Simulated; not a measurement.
# Ce2Cr2Ge6, r2SCAN +U: a self-consistent calculation at fixed positions

Program: an electronic-structure code (development build), plane waves with its own PAW datasets. The cell is strained, with displaced atoms. It was generated, and needn't be a real material.

## Input

Lengths are in Å, energies in eV and positions fractional. Keys for the starting density, mixing and convergence are left out.

```yaml
crystal:
  lattice:
    - [6.196636, 0.006569, 0.003363]
    - [-3.092629, 5.319323, -0.062999]
    - [0.003129, -0.065878, 5.677936]
  symmetry: { detect: false, time_reversal: true }
  atoms:
    - { symbol: Ce, position: [0.342256, 0.672403, 0.748668] }
    - { symbol: Ce, position: [0.684822, 0.342704, 0.259101] }
    - { symbol: Cr, position: [0.990186, 0.996241, 0.997923] }
    - { symbol: Cr, position: [0.004423, 0.010998, 0.506275] }
    - { symbol: Ge, position: [0.192514, 0.377566, 0.255439] }
    - { symbol: Ge, position: [0.811811, 0.204788, 0.738477] }
    - { symbol: Ge, position: [0.621315, 0.801828, 0.245115] }
    - { symbol: Ge, position: [0.811657, 0.615671, 0.740197] }
    - { symbol: Ge, position: [0.18901, 0.801638, 0.242613] }
    - { symbol: Ge, position: [0.384313, 0.192298, 0.731744] }
kpoints:
  mp_grid: { grid: [4, 4, 3], shift: [0.0, 0.5, 0.0] }
magnetization:
  spin_polarized: false
scf:
  occupations: { method: methfessel_paxton, width: 0.104 }
hamiltonian:
  pseudopotentials: { kind: paw }
  xc: r2scan
  hubbard:
    projectors: all-electron-ortho-atomic
    sites:
      - { species: Ce, l: f, u_eff: 6.39 }
      - { species: Cr, l: d, u_eff: 3.04 }
basis:
  ecutwfc: 500
```

## Result

- Free energy: -45753.1390 eV per cell, -4575.3139 eV per atom (its zero depends on the PAW datasets)
- Energy extrapolated to zero smearing: -45753.1375 eV per cell
- Valence electrons: 136
- k-points at the start of the run: 24
- Spin: not polarised

Electrons near each atom are the smooth valence density's integral over a sphere (radii in Å: Ce 1.40, Cr 1.40, Ge 1.40). The spheres may overlap, only waves up to 11 Å⁻¹ are summed, and the values aren't ionic charges.

| Atom | Electrons |
|---|---|
| Ce 1 | 9.32 |
| Ce 2 | 9.33 |
| Cr 3 | 13.57 |
| Cr 4 | 13.64 |
| Ge 5 | 13.17 |
| Ge 6 | 13.19 |
| Ge 7 | 13.14 |
| Ge 8 | 13.19 |
| Ge 9 | 13.08 |
| Ge 10 | 13.16 |

Eigenvalues of the Hubbard occupation matrices (for one spin):

- Ce 1 4f: 0.01 0.01 0.01 0.01 0.01 0.01 0.50
- Ce 2 4f: 0.01 0.01 0.01 0.01 0.01 0.01 0.49
- Cr 3 3d: 0.25 0.31 0.61 0.65 0.85
- Cr 4 3d: 0.27 0.33 0.61 0.63 0.84

Long-wave Fourier components of the smooth valence density, as its integral over the cell times exp(-iG·r), in electrons:

| h k l | d, Å | Re | Im |
|---|---|---|---|
| 0 0 1 | 5.677 | -3.13 | 0.55 |
| 1 0 0 | 5.360 | 16.5 | 1.30 |
| 1 -1 0 | 5.350 | 15.2 | 0.33 |
| 0 1 0 | 5.322 | 13.3 | -0.52 |
| 0 1 -1 | 3.928 | -14.9 | 3.14 |
| 1 0 -1 | 3.918 | 15.0 | 0.59 |
| 1 -1 1 | 3.918 | 15.3 | 0.50 |
| 1 0 1 | 3.877 | -14.2 | -0.06 |
| 1 -1 -1 | 3.869 | -15.7 | 1.88 |
| 0 1 1 | 3.838 | 16.3 | 4.56 |
| 2 -1 0 | 3.098 | 12.9 | -0.30 |
| 1 1 0 | 3.082 | 12.7 | -1.98 |
| 1 -2 0 | 3.076 | 13.8 | 0.60 |
| 0 0 2 | 2.838 | -45.7 | -5.54 |

This state isn't known to be the ground state.
